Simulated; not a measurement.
# Zn2S2, r2SCAN: a self-consistent calculation at fixed positions

Program: an electronic-structure code (development build), plane waves with its own PAW datasets. The cell is a known structure type with other elements put in, at an estimated volume. It was generated, and needn't be a real material.

## Input

Lengths are in Å, energies in eV and positions fractional. Keys for the starting density, mixing and convergence are left out.

```yaml
crystal:
  lattice:
    - [1.923248, 3.331162, 0.0]
    - [-1.923248, 3.331162, 0.0]
    - [0.0, 0.0, 6.310959]
  atoms:
    - { symbol: Zn, position: [0.33333, 0.33334, 0.0] }
    - { symbol: Zn, position: [0.66666, 0.66667, 0.5] }
    - { symbol: S, position: [0.33333, 0.33334, 0.385] }
    - { symbol: S, position: [0.66666, 0.66667, 0.885] }
kpoints:
  mp_grid: { grid: [5, 5, 3], shift: [0.0, 0.0, 0.5] }
magnetization:
  spin_polarized: false
scf:
  occupations: { method: fermi_dirac }
  lower_state_search: "off"
hamiltonian:
  pseudopotentials: { kind: paw }
  xc: r2scan
basis:
  ecutwfc: 500
```

## Result

- Free energy: -8466.8424 eV per cell, -2116.7106 eV per atom (its zero depends on the PAW datasets)
- Energy extrapolated to zero smearing: -8466.8424 eV per cell
- Valence electrons: 36
- k-points at the start of the run: 10
- Spin: not polarised

Electrons near each atom are the smooth valence density's integral over a sphere (radii in Å: Zn 1.40, S 1.32). The spheres may overlap, only waves up to 11 Å⁻¹ are summed, and the values aren't ionic charges.

| Atom | Electrons |
|---|---|
| Zn 1 | 11.38 |
| Zn 2 | 11.38 |
| S 3 | 5.46 |
| S 4 | 5.46 |

Long-wave Fourier components of the smooth valence density, as its integral over the cell times exp(-iG·r), in electrons:

| h k l | d, Å | Re | Im |
|---|---|---|---|
| 1 0 0 | 3.331 | -12.0 | 0.00 |
| 0 1 0 | 3.331 | -12.0 | 0.00 |
| 1 1 0 | 3.331 | -12.0 | 0.00 |
| 0 0 2 | 3.155 | 18.0 | 5.73 |
| 0 1 1 | 2.946 | -2.94 | -11.1 |
| 0 1 -1 | 2.946 | 2.94 | -11.1 |
| 1 0 1 | 2.946 | -2.94 | -11.1 |
| 1 0 -1 | 2.946 | 2.94 | -11.1 |
| 1 1 1 | 2.946 | 2.94 | 11.1 |
| 1 1 -1 | 2.946 | -2.94 | 11.1 |
| 1 0 2 | 2.291 | -7.32 | -1.36 |
| 1 0 -2 | 2.291 | -7.32 | 1.36 |
| 0 1 2 | 2.291 | -7.32 | -1.36 |
| 0 1 -2 | 2.291 | -7.32 | 1.36 |

This state isn't known to be the ground state.
